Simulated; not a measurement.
# Rh3TbB, r2SCAN: a self-consistent calculation at fixed positions

Program: an electronic-structure code (development build), plane waves with its own PAW datasets. The cell is a known structure type with other elements put in, at an estimated volume. It was generated, and needn't be a real material.

## Input

Lengths are in Å, energies in eV and positions fractional. Keys for the starting density, mixing and convergence are left out.

```yaml
crystal:
  lattice:
    - [4.201429, 0.0, 0.0]
    - [0.0, 4.201429, 0.0]
    - [0.0, 0.0, 4.201429]
  atoms:
    - { symbol: Rh, position: [0.0, 0.5, 0.5] }
    - { symbol: Rh, position: [0.5, 0.0, 0.5] }
    - { symbol: Rh, position: [0.5, 0.5, 0.0] }
    - { symbol: Tb, position: [0.0, 0.0, 0.0] }
    - { symbol: B, position: [0.5, 0.5, 0.5] }
kpoints:
  mp_grid: { grid: [4, 4, 4], shift: [0.0, 0.0, 0.0] }
magnetization:
  spin_polarized: false
scf:
  occupations: { method: fermi_dirac, width: 0.0193 }
  lower_state_search: standard
hamiltonian:
  pseudopotentials: { kind: paw }
  xc: r2scan
basis:
  ecutwfc: 500
```

## Result

- Free energy: -29357.5189 eV per cell, -5871.5038 eV per atom (its zero depends on the PAW datasets)
- Energy extrapolated to zero smearing: -29357.5168 eV per cell
- Valence electrons: 73
- k-points at the start of the run: 36 (the crystal's symmetry wasn't imposed)
- Spin: not polarised

Electrons near each atom are the smooth valence density's integral over a sphere (radii in Å: Rh 1.40, Tb 1.40, B 1.15). The spheres may overlap, only waves up to 11 Å⁻¹ are summed, and the values aren't ionic charges.

| Atom | Electrons |
|---|---|
| Rh 1 | 16.48 |
| Rh 2 | 16.48 |
| Rh 3 | 16.47 |
| Tb 4 | 16.88 |
| B 5 | 3.38 |

Long-wave Fourier components of the smooth valence density, as its integral over the cell times exp(-iG·r), in electrons:

| h k l | d, Å | Re | Im |
|---|---|---|---|
| 0 0 1 | 4.201 | -1.00 | 0.00 |
| 0 1 0 | 4.201 | -1.00 | 0.00 |
| 1 0 0 | 4.201 | -1.00 | 0.00 |
| 0 1 1 | 2.971 | 2.11 | 0.00 |
| 0 1 -1 | 2.971 | 2.11 | 0.00 |
| 1 0 1 | 2.971 | 2.11 | 0.00 |
| 1 0 -1 | 2.971 | 2.11 | 0.00 |
| 1 1 0 | 2.971 | 2.11 | 0.00 |
| 1 -1 0 | 2.971 | 2.11 | 0.00 |
| 1 1 1 | 2.426 | 34.6 | 0.00 |
| 1 1 -1 | 2.426 | 34.6 | 0.00 |
| 1 -1 1 | 2.426 | 34.6 | 0.00 |
| 1 -1 -1 | 2.426 | 34.6 | 0.00 |
| 0 0 2 | 2.101 | 30.2 | 0.00 |

This state isn't known to be the ground state.
